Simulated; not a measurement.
# KF3CoS2O4, r2SCAN +U: a self-consistent calculation at fixed positions

Program: an electronic-structure code (development build), plane waves with its own PAW datasets. The cell is a stack of two films. It was generated, and needn't be a real material.

## Input

Lengths are in Å, energies in eV and positions fractional. Keys for the starting density, mixing and convergence are left out.

```yaml
crystal:
  lattice:
    - [4.283018, -0.056452, 0.001895]
    - [0.129031, -4.226518, 0.023243]
    - [0.005077, -0.06222, 11.57811]
  atoms:
    - { symbol: K, position: [0.942758, 0.076728, 0.259312] }
    - { symbol: F, position: [0.907669, 0.587511, 0.073137] }
    - { symbol: F, position: [0.451585, 0.573199, 0.266671] }
    - { symbol: F, position: [0.427948, 0.037238, 0.092846] }
    - { symbol: Co, position: [0.447561, 0.545877, 0.073297], spin: 3.0 }
    - { symbol: S, position: [0.846778, 0.598944, 0.53398] }
    - { symbol: S, position: [0.361559, 0.101669, 0.822335] }
    - { symbol: O, position: [0.146612, 0.542351, 0.46295] }
    - { symbol: O, position: [0.802858, 0.870002, 0.627593] }
    - { symbol: O, position: [0.633133, 0.083723, 0.901021] }
    - { symbol: O, position: [0.346362, 0.342604, 0.748143] }
kpoints:
  mp_grid: { grid: [4, 4, 2], shift: [0.0, 0.0, 0.0] }
magnetization:
  spin_polarized: true
scf:
  occupations: { method: gaussian, width: 0.0446 }
hamiltonian:
  pseudopotentials: { kind: paw }
  xc: r2scan
  hubbard:
    projectors: atomic
    sites:
      - { species: Co, l: d, u_eff: 6.0 }
      - { species: O, l: p, u_eff: 5.67 }
total_charge: 1
basis:
  ecutwfc: 500
```

## Result

- Free energy: -13177.9028 eV per cell, -1197.9912 eV per atom (its zero depends on the PAW datasets)
- Energy extrapolated to zero smearing: -13177.8996 eV per cell
- Valence electrons: 82
- k-points at the start of the run: 20
- Spin: collinear
- Total spin moment of the cell: about 2.0 μB

Electrons near each atom are the smooth valence density's integral over a sphere (radii in Å: K 1.40, F 0.96, Co 1.39, S 1.32, O 0.95). The spheres may overlap, only waves up to 11 Å⁻¹ are summed, and the values aren't ionic charges. The spin moments are the program's own, from other spheres that don't overlap.

| Atom | Electrons | Spin moment, μB |
|---|---|---|
| K 1 | 7.79 | 0.00 |
| F 2 | 6.66 | -0.09 |
| F 3 | 6.52 | -0.41 |
| F 4 | 6.66 | -0.14 |
| Co 5 | 15.69 | 2.61 |
| S 6 | 6.42 | -0.01 |
| S 7 | 8.09 | -0.01 |
| O 8 | 5.74 | -0.03 |
| O 9 | 5.66 | -0.03 |
| O 10 | 5.86 | -0.05 |
| O 11 | 6.09 | -0.02 |

Long-wave Fourier components of the smooth valence density, as its integral over the cell times exp(-iG·r), in electrons:

| h k l | d, Å | Re | Im |
|---|---|---|---|
| 0 0 1 | 11.578 | 17.4 | -11.1 |
| 0 0 2 | 5.789 | 4.28 | -17.5 |
| 1 0 0 | 4.279 | -15.4 | -2.82 |
| 0 1 0 | 4.224 | -12.3 | 3.72 |
| 1 0 1 | 4.014 | -23.2 | -2.34 |
| 1 0 -1 | 4.013 | -18.6 | -3.56 |
| 0 1 1 | 3.982 | 5.59 | 6.56 |
| 0 1 -1 | 3.955 | -8.23 | -13.6 |
| 0 0 3 | 3.859 | -1.57 | -12.4 |
| 1 0 2 | 3.442 | 2.67 | 8.14 |
| 1 0 -2 | 3.440 | -1.99 | -1.85 |
| 0 1 2 | 3.430 | -0.86 | 19.7 |
| 0 1 -2 | 3.395 | -22.5 | 0.77 |
| 1 1 0 | 3.074 | 1.20 | 12.8 |

This state isn't known to be the ground state.
